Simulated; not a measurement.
# Au4Mg2Sn2Ge, a composed functional: a self-consistent calculation at fixed positions

Program: an electronic-structure code (development build), plane waves with its own PAW datasets. The cell is a crystal's, with a point defect. It was generated, and needn't be a real material.

## Input

Lengths are in Å, energies in eV and positions fractional. Keys for the starting density, mixing and convergence are left out.

```yaml
crystal:
  lattice:
    - [2.22455, 3.875024, 0.002014]
    - [-2.353758, 3.949622, -0.019428]
    - [0.041602, -0.019507, 8.750355]
  atoms:
    - { symbol: Au, position: [0.31814, 0.322407, 0.112553] }
    - { symbol: Au, position: [0.627944, 0.735896, 0.581514] }
    - { symbol: Au, position: [0.288814, 0.30329, 0.404993] }
    - { symbol: Au, position: [0.681874, 0.648216, 0.861609] }
    - { symbol: Mg, position: [0.667725, 0.60512, 0.230087] }
    - { symbol: Mg, position: [0.301554, 0.39489, 0.72283] }
    - { symbol: Sn, position: [0.939939, 0.040845, 0.017229] }
    - { symbol: Sn, position: [0.977445, 0.001563, 0.48439] }
    - { symbol: Ge, position: [0.138048, 0.079318, 0.242015] }
kpoints:
  mp_grid: { grid: [3, 3, 1], shift: [0, 0, 0] }
magnetization:
  spin_polarized: false
scf:
  occupations: { method: fermi_dirac }
hamiltonian:
  pseudopotentials: { kind: paw }
  xc:
    exchange: pbe
    correlation: pbe
    exx: { coeff: 0.438, omega: 0.315 }
basis:
  ecutwfc: 420
```

## Result

The hybrid ran on the mesh above. Its free energy and density were then corrected to a 5×5×2 mesh, by adding the change that a PBE run showed between the two meshes.

- Free energy: -72817.5495 eV per cell, -8090.8388 eV per atom (its zero depends on the PAW datasets)
- Valence electrons: 138
- k-points at the start of the run: 5
- Spin: not polarised

Electrons near each atom are the smooth valence density's integral over a sphere (radii in Å: Au 1.40, Mg 1.40, Sn 1.40, Ge 1.40). The spheres may overlap, only waves up to 11 Å⁻¹ are summed, and the values aren't ionic charges.

| Atom | Electrons |
|---|---|
| Au 1 | 18.60 |
| Au 2 | 18.20 |
| Au 3 | 18.61 |
| Au 4 | 18.04 |
| Mg 5 | 9.43 |
| Mg 6 | 8.89 |
| Sn 7 | 12.66 |
| Sn 8 | 12.68 |
| Ge 9 | 15.43 |

Long-wave Fourier components of the smooth valence density, as its integral over the cell times exp(-iG·r), in electrons:

| h k l | d, Å | Re | Im |
|---|---|---|---|
| 0 0 1 | 8.750 | -4.98 | -15.2 |
| 0 0 2 | 4.375 | 6.46 | -5.03 |
| 0 1 0 | 4.008 | -3.82 | -8.54 |
| 1 1 0 | 3.911 | -18.7 | -13.3 |
| 1 0 0 | 3.895 | -5.20 | -7.45 |
| 0 1 -1 | 3.658 | 21.7 | 7.09 |
| 0 1 1 | 3.629 | -30.8 | -16.3 |
| 1 1 -1 | 3.576 | 6.62 | 3.18 |
| 1 0 1 | 3.566 | -20.6 | -6.00 |
| 1 1 1 | 3.565 | 6.84 | -2.69 |
| 1 0 -1 | 3.550 | 25.9 | 15.4 |
| 0 1 -2 | 2.970 | 16.8 | 3.39 |
| 0 1 2 | 2.940 | 15.3 | -0.99 |
| 1 1 -2 | 2.922 | 3.92 | 12.8 |

This state isn't known to be the ground state.
